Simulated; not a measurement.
# Zn2SrSb2, a composed functional: a self-consistent calculation at fixed positions

Program: an electronic-structure code (development build), plane waves with its own PAW datasets. The cell is a known structure type with other elements put in, at an estimated volume, with no exact symmetry. It was generated, and needn't be a real material.

## Input

Lengths are in Å, energies in eV and positions fractional. Keys for the starting density, mixing and convergence are left out.

```yaml
crystal:
  lattice:
    - [2.19661886, 3.81351269, 0.1496757]
    - [-2.2360567, 3.83628223, 0.14856123]
    - [0.0019108, 0.29524348, 7.79453455]
  atoms:
    - { symbol: Zn, position: [0.349634, 0.342406, 0.648978] }
    - { symbol: Zn, position: [0.698213, 0.683218, 0.370443] }
    - { symbol: Sr, position: [0.992772, 0.954639, 0.991303] }
    - { symbol: Sb, position: [0.346371, 0.324157, 0.267153] }
    - { symbol: Sb, position: [0.688201, 0.654485, 0.726757] }
kpoints:
  mp_grid: { grid: [5, 5, 3], shift: [0.0, 0.0, 0.5] }
magnetization:
  spin_polarized: false
scf:
  occupations: { method: fermi_dirac }
  lower_state_search: "off"
hamiltonian:
  pseudopotentials: { kind: paw }
  xc: { exchange: { pbe: 0.14, slater: 0.86 }, correlation: pbe }
basis:
  ecutwfc: 420
```

## Result

- Free energy: -22492.5050 eV per cell, -4498.5010 eV per atom (its zero depends on the PAW datasets)
- Energy extrapolated to zero smearing: -22492.4977 eV per cell
- Valence electrons: 64
- k-points at the start of the run: 38
- Spin: not polarised

Electrons near each atom are the smooth valence density's integral over a sphere (radii in Å: Zn 1.40, Sr 1.40, Sb 1.40). The spheres may overlap, only waves up to 11 Å⁻¹ are summed, and the values aren't ionic charges.

| Atom | Electrons |
|---|---|
| Zn 1 | 11.25 |
| Zn 2 | 11.24 |
| Sr 3 | 8.05 |
| Sb 4 | 13.24 |
| Sb 5 | 13.29 |

Long-wave Fourier components of the smooth valence density, as its integral over the cell times exp(-iG·r), in electrons:

| h k l | d, Å | Re | Im |
|---|---|---|---|
| 0 0 1 | 7.777 | -9.26 | 1.25 |
| 0 0 2 | 3.889 | -18.2 | 0.29 |
| 0 1 0 | 3.850 | -14.2 | 1.67 |
| 1 1 0 | 3.816 | -15.6 | 4.78 |
| 1 0 0 | 3.816 | -12.7 | 2.66 |
| 1 1 1 | 3.535 | 18.7 | 3.11 |
| 0 1 1 | 3.504 | 6.91 | -2.07 |
| 1 0 1 | 3.480 | 6.45 | -1.72 |
| 0 1 -1 | 3.400 | 16.5 | 2.19 |
| 1 0 -1 | 3.374 | 16.2 | -1.73 |
| 1 1 -1 | 3.327 | 7.18 | -0.63 |
| 1 1 2 | 2.835 | 22.7 | -3.36 |
| 0 1 2 | 2.789 | 3.34 | 5.39 |
| 1 0 2 | 2.779 | 3.15 | 3.28 |

This state isn't known to be the ground state.
